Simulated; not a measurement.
# Te4Ce2, a composed functional: a self-consistent calculation at fixed positions

Program: an electronic-structure code (development build), plane waves with its own PAW datasets. The cell matches entry 9008336 of the Crystallography Open Database, at 1.005 times its volume per atom.

## Input

Lengths are in Å, energies in eV and positions fractional. Keys for the starting density, mixing and convergence are left out.

```yaml
crystal:
  lattice:
    - [4.528143, 0.0, 0.0]
    - [0.0, 4.528143, 0.0]
    - [0.0, 0.0, 9.13643]
  atoms:
    - { symbol: Te, position: [0.0, 0.0, 0.0] }
    - { symbol: Te, position: [0.5, 0.5, 0.0] }
    - { symbol: Te, position: [0.5, 0.0, 0.625] }
    - { symbol: Te, position: [0.0, 0.5, 0.375] }
    - { symbol: Ce, position: [0.5, 0.0, 0.26] }
    - { symbol: Ce, position: [0.0, 0.5, 0.74] }
kpoints:
  mp_grid: { grid: [3, 3, 1], shift: [0, 0, 0] }
magnetization:
  spin_polarized: false
scf:
  occupations: { method: methfessel_paxton, width: 0.0133 }
hamiltonian:
  pseudopotentials: { kind: paw }
  xc:
    exchange: hjs_pbesol
    correlation: pbesol
    exx: { coeff: 0.177, omega: 0.295 }
basis:
  ecutwfc: 420
```

## Result

The hybrid ran on the mesh above. Its free energy and density were then corrected to a 4×4×2 mesh, by adding the change that a PBEsol run showed between the two meshes.

- Free energy: -40693.1371 eV per cell, -6782.1895 eV per atom (its zero depends on the PAW datasets)
- Valence electrons: 88
- k-points at the start of the run: 3
- Spin: not polarised

Electrons near each atom are the smooth valence density's integral over a sphere (radii in Å: Te 1.40, Ce 1.40). The spheres may overlap, only waves up to 11 Å⁻¹ are summed, and the values aren't ionic charges.

| Atom | Electrons |
|---|---|
| Te 1 | 14.13 |
| Te 2 | 14.13 |
| Te 3 | 14.15 |
| Te 4 | 14.15 |
| Ce 5 | 9.19 |
| Ce 6 | 9.19 |

Long-wave Fourier components of the smooth valence density, as its integral over the cell times exp(-iG·r), in electrons:

| h k l | d, Å | Re | Im |
|---|---|---|---|
| 0 0 1 | 9.136 | 7.36 | 0.00 |
| 0 0 2 | 4.568 | 9.89 | 0.00 |
| 0 1 1 | 4.057 | 0.00 | 3.18 |
| 0 1 -1 | 4.057 | 0.00 | -3.18 |
| 1 0 1 | 4.057 | 0.00 | -3.18 |
| 1 0 -1 | 4.057 | 0.00 | 3.18 |
| 0 1 2 | 3.216 | 0.00 | -18.8 |
| 0 1 -2 | 3.216 | 0.00 | 18.8 |
| 1 0 2 | 3.216 | 0.00 | 18.8 |
| 1 0 -2 | 3.216 | 0.00 | -18.8 |
| 1 1 0 | 3.202 | -10.0 | 0.00 |
| 1 -1 0 | 3.202 | -10.0 | 0.00 |
| 0 0 3 | 3.046 | 34.0 | 0.00 |
| 1 1 1 | 3.022 | 32.8 | 0.00 |

This state isn't known to be the ground state.
